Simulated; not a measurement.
# F12K2V2Cs4, PBEsol: a self-consistent calculation at fixed positions

Program: an electronic-structure code (development build), plane waves with its own PAW datasets. The cell is strained, with displaced atoms. It was generated, and needn't be a real material.

## Input

Lengths are in Å, energies in eV and positions fractional. Keys for the starting density, mixing and convergence are left out.

```yaml
crystal:
  lattice:
    - [-4.537067, 9.059885, 4.479983]
    - [4.610494, -0.007043, 4.567495]
    - [4.528292, 4.487975, 0.07516]
  atoms:
    - { symbol: F, position: [0.389027, 0.624433, 0.184128] }
    - { symbol: F, position: [0.894142, 0.091619, 0.21314] }
    - { symbol: F, position: [0.118323, 0.928307, 0.203552] }
    - { symbol: F, position: [0.594489, 0.403664, 0.227803] }
    - { symbol: F, position: [0.101793, 0.876136, 0.786342] }
    - { symbol: F, position: [0.620449, 0.408075, 0.743264] }
    - { symbol: F, position: [0.404265, 0.610169, 0.764449] }
    - { symbol: F, position: [0.898853, 0.105339, 0.788626] }
    - { symbol: F, position: [0.116188, 0.264492, 0.793682] }
    - { symbol: F, position: [0.61455, 0.812054, 0.790419] }
    - { symbol: F, position: [0.395562, 0.178665, 0.191561] }
    - { symbol: F, position: [0.891335, 0.717685, 0.205256] }
    - { symbol: K, position: [0.237023, 0.727092, 0.507309] }
    - { symbol: K, position: [0.757612, 0.238486, 0.49095] }
    - { symbol: V, position: [0.993818, 0.986817, 0.976384] }
    - { symbol: V, position: [0.512163, 0.507856, 0.969868] }
    - { symbol: Cs, position: [0.108098, 0.336288, 0.281569] }
    - { symbol: Cs, position: [0.614118, 0.893434, 0.250491] }
    - { symbol: Cs, position: [0.363585, 0.058565, 0.805899] }
    - { symbol: Cs, position: [0.877809, 0.605182, 0.766956] }
kpoints:
  mp_grid: { grid: [2, 4, 4], shift: [0.5, 0.5, 0.0] }
magnetization:
  spin_polarized: false
scf:
  occupations: { method: fermi_dirac }
  lower_state_search: "off"
hamiltonian:
  pseudopotentials: { kind: paw }
  xc: pbesol
basis:
  ecutwfc: 420
```

## Result

- Free energy: -40772.0484 eV per cell, -2038.6024 eV per atom (its zero depends on the PAW datasets)
- Energy extrapolated to zero smearing: -40771.6803 eV per cell
- Valence electrons: 164
- k-points at the start of the run: 16
- Spin: not polarised

Electrons near each atom are the smooth valence density's integral over a sphere (radii in Å: F 0.96, K 1.40, V 1.40, Cs 1.40). The spheres may overlap, only waves up to 11 Å⁻¹ are summed, and the values aren't ionic charges.

| Atom | Electrons |
|---|---|
| F 1 | 6.68 |
| F 2 | 6.70 |
| F 3 | 6.68 |
| F 4 | 6.70 |
| F 5 | 6.73 |
| F 6 | 6.69 |
| F 7 | 6.71 |
| F 8 | 6.80 |
| F 9 | 6.74 |
| F 10 | 6.73 |
| F 11 | 6.68 |
| F 12 | 6.80 |
| K 13 | 7.88 |
| K 14 | 7.88 |
| V 15 | 14.39 |
| V 16 | 13.03 |
| Cs 17 | 6.69 |
| Cs 18 | 6.69 |
| Cs 19 | 6.71 |
| Cs 20 | 6.69 |

Long-wave Fourier components of the smooth valence density, as its integral over the cell times exp(-iG·r), in electrons:

| h k l | d, Å | Re | Im |
|---|---|---|---|
| 1 0 0 | 10.413 | 1.41 | 0.97 |
| 0 1 1 | 5.506 | 1.92 | -0.19 |
| 0 1 0 | 5.474 | 6.21 | 2.86 |
| 1 0 1 | 5.405 | -1.23 | -1.20 |
| 1 -1 0 | 5.273 | 28.4 | 0.26 |
| 1 1 1 | 5.263 | 24.5 | 2.14 |
| 2 0 0 | 5.206 | 25.6 | -1.68 |
| 0 0 1 | 5.147 | 26.4 | 3.98 |
| 1 -1 -1 | 4.550 | 38.9 | -5.57 |
| 2 0 1 | 4.511 | 40.4 | 6.67 |
| 1 1 0 | 4.507 | 42.8 | -6.08 |
| 2 -1 0 | 4.189 | 2.67 | 1.11 |
| 2 1 1 | 4.164 | -2.62 | 4.49 |
| 1 0 -1 | 4.093 | -0.40 | -1.84 |

This state isn't known to be the ground state.
